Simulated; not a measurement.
# Ge2Fe4O7, PBE: a self-consistent calculation at fixed positions

Program: an electronic-structure code (development build), plane waves with its own PAW datasets. The cell is a crystal's, with a point defect. It was generated, and needn't be a real material.

## Input

Lengths are in Å, energies in eV and positions fractional. Keys for the starting density, mixing and convergence are left out.

```yaml
crystal:
  lattice:
    - [-0.004216, 4.112866, 4.122693]
    - [4.114867, 0.004444, 4.114034]
    - [4.119086, 4.108425, 0.000225]
  atoms:
    - { symbol: Ge, position: [0.148259, 0.108568, 0.094679] }
    - { symbol: Ge, position: [0.888678, 0.886609, 0.868022] }
    - { symbol: Fe, position: [0.517566, 0.464968, 0.482105] }
    - { symbol: Fe, position: [0.031423, 0.541308, 0.505618] }
    - { symbol: Fe, position: [0.564649, 0.481749, 0.998924] }
    - { symbol: Fe, position: [0.474408, 0.991503, 0.469272] }
    - { symbol: O, position: [0.243309, 0.272746, 0.205035] }
    - { symbol: O, position: [0.259319, 0.747536, 0.793315] }
    - { symbol: O, position: [0.777708, 0.236494, 0.752447] }
    - { symbol: O, position: [0.796116, 0.294363, 0.1848] }
    - { symbol: O, position: [0.773917, 0.75372, 0.730419] }
    - { symbol: O, position: [0.261989, 0.768773, 0.231358] }
    - { symbol: O, position: [0.761604, 0.738053, 0.242731] }
kpoints:
  mp_grid: { grid: [4, 4, 4], shift: [0.5, 0.5, 0.5] }
magnetization:
  spin_polarized: false
scf:
  occupations: { method: fermi_dirac }
  lower_state_search: "off"
hamiltonian:
  pseudopotentials: { kind: paw }
  xc: pbe
basis:
  ecutwfc: 420
```

## Result

- Free energy: -30472.9673 eV per cell, -2344.0744 eV per atom (its zero depends on the PAW datasets)
- Energy extrapolated to zero smearing: -30472.6743 eV per cell
- Valence electrons: 134
- k-points at the start of the run: 32
- Spin: not polarised

Electrons near each atom are the smooth valence density's integral over a sphere (radii in Å: Ge 1.40, Fe 1.40, O 0.95). The spheres may overlap, only waves up to 11 Å⁻¹ are summed, and the values aren't ionic charges.

| Atom | Electrons |
|---|---|
| Ge 1 | 15.00 |
| Ge 2 | 14.96 |
| Fe 3 | 15.60 |
| Fe 4 | 16.07 |
| Fe 5 | 16.49 |
| Fe 6 | 15.71 |
| O 7 | 5.69 |
| O 8 | 5.72 |
| O 9 | 5.81 |
| O 10 | 5.90 |
| O 11 | 5.76 |
| O 12 | 5.90 |
| O 13 | 5.72 |

Long-wave Fourier components of the smooth valence density, as its integral over the cell times exp(-iG·r), in electrons:

| h k l | d, Å | Re | Im |
|---|---|---|---|
| 1 0 0 | 4.758 | -7.42 | 4.96 |
| 1 1 1 | 4.752 | 9.82 | -3.18 |
| 0 0 1 | 4.752 | -4.31 | -6.37 |
| 0 1 0 | 4.745 | -10.4 | 5.32 |
| 0 1 1 | 4.119 | -2.03 | -3.44 |
| 1 1 0 | 4.118 | 6.41 | -2.48 |
| 1 0 1 | 4.108 | -3.33 | 10.7 |
| 1 0 -1 | 2.915 | 23.9 | -2.19 |
| 2 1 1 | 2.912 | -13.3 | -4.30 |
| 1 2 1 | 2.909 | -12.5 | 20.4 |
| 1 1 2 | 2.909 | -19.6 | 1.88 |
| 1 -1 0 | 2.909 | 12.0 | -12.7 |
| 0 1 -1 | 2.905 | 21.2 | -6.40 |
| 2 1 0 | 2.486 | -26.8 | 14.0 |

This state isn't known to be the ground state.
